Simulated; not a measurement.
# CH4, a composed functional: a self-consistent calculation at fixed positions

Program: an electronic-structure code (development build), plane waves with its own PAW datasets. The system is an isolated atom, molecule or cluster in a periodic box.

## Input

Lengths are in Å, energies in eV and positions fractional. Keys for the starting density, mixing and convergence are left out.

```yaml
crystal:
  lattice:
    - [9.783091, 0.0, 0.0]
    - [0.0, 10.033104, 0.0]
    - [0.0, 0.0, 10.043985]
  atoms:
    - { symbol: C, position: [0.490393884, 0.497171017, 0.506354946] }
    - { symbol: H, position: [0.571900336, 0.417431914, 0.527707222] }
    - { symbol: H, position: [0.441469789, 0.468608945, 0.416979694] }
    - { symbol: H, position: [0.428099664, 0.513453259, 0.583020306] }
    - { symbol: H, position: [0.556599729, 0.582568086, 0.477484845] }
kpoints:
  mp_grid: { grid: [1, 1, 1], shift: [0, 0, 0] }
magnetization:
  spin_polarized: false
scf:
  occupations: { method: gaussian, width: 0.0722 }
hamiltonian:
  pseudopotentials: { kind: paw }
  xc:
    exchange: pbe
    correlation: pbe
    exx: { coeff: 0.23, omega: 0.224 }
basis:
  ecutwfc: 420
```

## Result

- Free energy: -315.5597 eV per cell, -63.1119 eV per atom (its zero depends on the PAW datasets)
- Valence electrons: 8
- k-points at the start of the run: 1
- Spin: not polarised

Electrons near each atom are the smooth valence density's integral over a sphere (radii in Å: C 1.06, H 0.66). The spheres may overlap, only waves up to 11 Å⁻¹ are summed, and the values aren't ionic charges.

| Atom | Electrons |
|---|---|
| C 1 | 4.66 |
| H 2 | 0.81 |
| H 3 | 0.92 |
| H 4 | 1.00 |
| H 5 | 0.85 |

Long-wave Fourier components of the smooth valence density, as its integral over the cell times exp(-iG·r), in electrons:

| h k l | d, Å | Re | Im |
|---|---|---|---|
| 0 0 1 | 10.044 | -7.39 | 0.19 |
| 0 1 0 | 10.033 | -7.38 | -0.17 |
| 1 0 0 | 9.783 | -7.34 | -0.24 |
| 0 1 1 | 7.098 | 6.85 | -0.03 |
| 0 1 -1 | 7.098 | 6.81 | 0.34 |
| 1 0 1 | 7.008 | 6.80 | 0.00 |
| 1 0 -1 | 7.008 | 6.78 | 0.32 |
| 1 1 0 | 7.004 | 6.79 | 0.46 |
| 1 -1 0 | 7.004 | 6.78 | 0.16 |
| 1 1 1 | 5.745 | -6.32 | -0.11 |
| 1 1 -1 | 5.745 | -6.25 | -0.59 |
| 1 -1 1 | 5.745 | -6.27 | -0.03 |
| 1 -1 -1 | 5.745 | -6.28 | -0.16 |
| 0 0 2 | 5.022 | 5.85 | -0.32 |

This state isn't known to be the ground state.
